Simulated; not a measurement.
# Ir4K2P8, RPBE: a self-consistent calculation at fixed positions

Program: an electronic-structure code (development build), plane waves with its own PAW datasets. The cell is a known structure type with other elements put in, then strained and with its atoms displaced. It was generated, and needn't be a real material.

## Input

Lengths are in Å, energies in eV and positions fractional. Keys for the starting density, mixing and convergence are left out.

```yaml
crystal:
  lattice:
    - [-3.226195, 4.43043, 0.146643]
    - [3.368581, 0.46591, 10.876259]
    - [3.228863, 4.432391, 0.230808]
  atoms:
    - { symbol: Ir, position: [0.27439, 0.582598, 0.938448] }
    - { symbol: Ir, position: [0.955563, 0.920066, 0.310658] }
    - { symbol: Ir, position: [0.718374, 0.434441, 0.057004] }
    - { symbol: Ir, position: [0.051548, 0.088495, 0.698083] }
    - { symbol: K, position: [0.128872, 0.248357, 0.131337] }
    - { symbol: K, position: [0.862966, 0.734512, 0.872924] }
    - { symbol: P, position: [0.078371, 0.590552, 0.401467] }
    - { symbol: P, position: [0.473236, 0.600215, 0.498087] }
    - { symbol: P, position: [0.565904, 0.904711, 0.476352] }
    - { symbol: P, position: [0.412566, 0.918865, 0.102988] }
    - { symbol: P, position: [0.86542, 0.398169, 0.598852] }
    - { symbol: P, position: [0.559317, 0.397135, 0.491117] }
    - { symbol: P, position: [0.505955, 0.087759, 0.511455] }
    - { symbol: P, position: [0.591562, 0.087727, 0.886211] }
kpoints:
  mp_grid: { grid: [4, 2, 4], shift: [0.5, 0.5, 0.5] }
magnetization:
  spin_polarized: false
scf:
  occupations: { method: fermi_dirac }
  lower_state_search: "off"
hamiltonian:
  pseudopotentials: { kind: paw }
  xc: rpbe
basis:
  ecutwfc: 420
```

## Result

- Free energy: -56942.6188 eV per cell, -4067.3299 eV per atom (its zero depends on the PAW datasets)
- Energy extrapolated to zero smearing: -56942.3696 eV per cell
- Valence electrons: 126
- k-points at the start of the run: 16
- Spin: not polarised

Electrons near each atom are the smooth valence density's integral over a sphere (radii in Å: Ir 1.40, K 1.40, P 1.39). The spheres may overlap, only waves up to 11 Å⁻¹ are summed, and the values aren't ionic charges.

| Atom | Electrons |
|---|---|
| Ir 1 | 15.80 |
| Ir 2 | 16.10 |
| Ir 3 | 15.85 |
| Ir 4 | 15.75 |
| K 5 | 7.88 |
| K 6 | 7.90 |
| P 7 | 4.56 |
| P 8 | 4.57 |
| P 9 | 5.27 |
| P 10 | 4.88 |
| P 11 | 4.97 |
| P 12 | 5.18 |
| P 13 | 4.70 |
| P 14 | 5.00 |

Long-wave Fourier components of the smooth valence density, as its integral over the cell times exp(-iG·r), in electrons:

| h k l | d, Å | Re | Im |
|---|---|---|---|
| 0 1 0 | 10.802 | -0.99 | 0.45 |
| 0 2 0 | 5.401 | 27.8 | -3.89 |
| 0 1 1 | 5.149 | -19.7 | 0.66 |
| 1 0 0 | 5.103 | 17.5 | 2.83 |
| 1 -1 0 | 5.035 | 14.9 | -1.01 |
| 0 0 1 | 4.984 | 11.9 | 0.20 |
| 1 0 1 | 4.419 | 2.59 | -2.53 |
| 0 2 1 | 4.371 | 27.9 | -4.87 |
| 1 1 0 | 4.284 | 18.6 | -1.76 |
| 1 1 1 | 4.218 | 4.70 | -1.39 |
| 1 -2 0 | 4.166 | 25.0 | 4.37 |
| 0 1 -1 | 4.085 | -24.1 | 1.66 |
| 1 -1 1 | 3.973 | -15.5 | -1.73 |
| 0 3 0 | 3.601 | -0.75 | 1.00 |

This state isn't known to be the ground state.
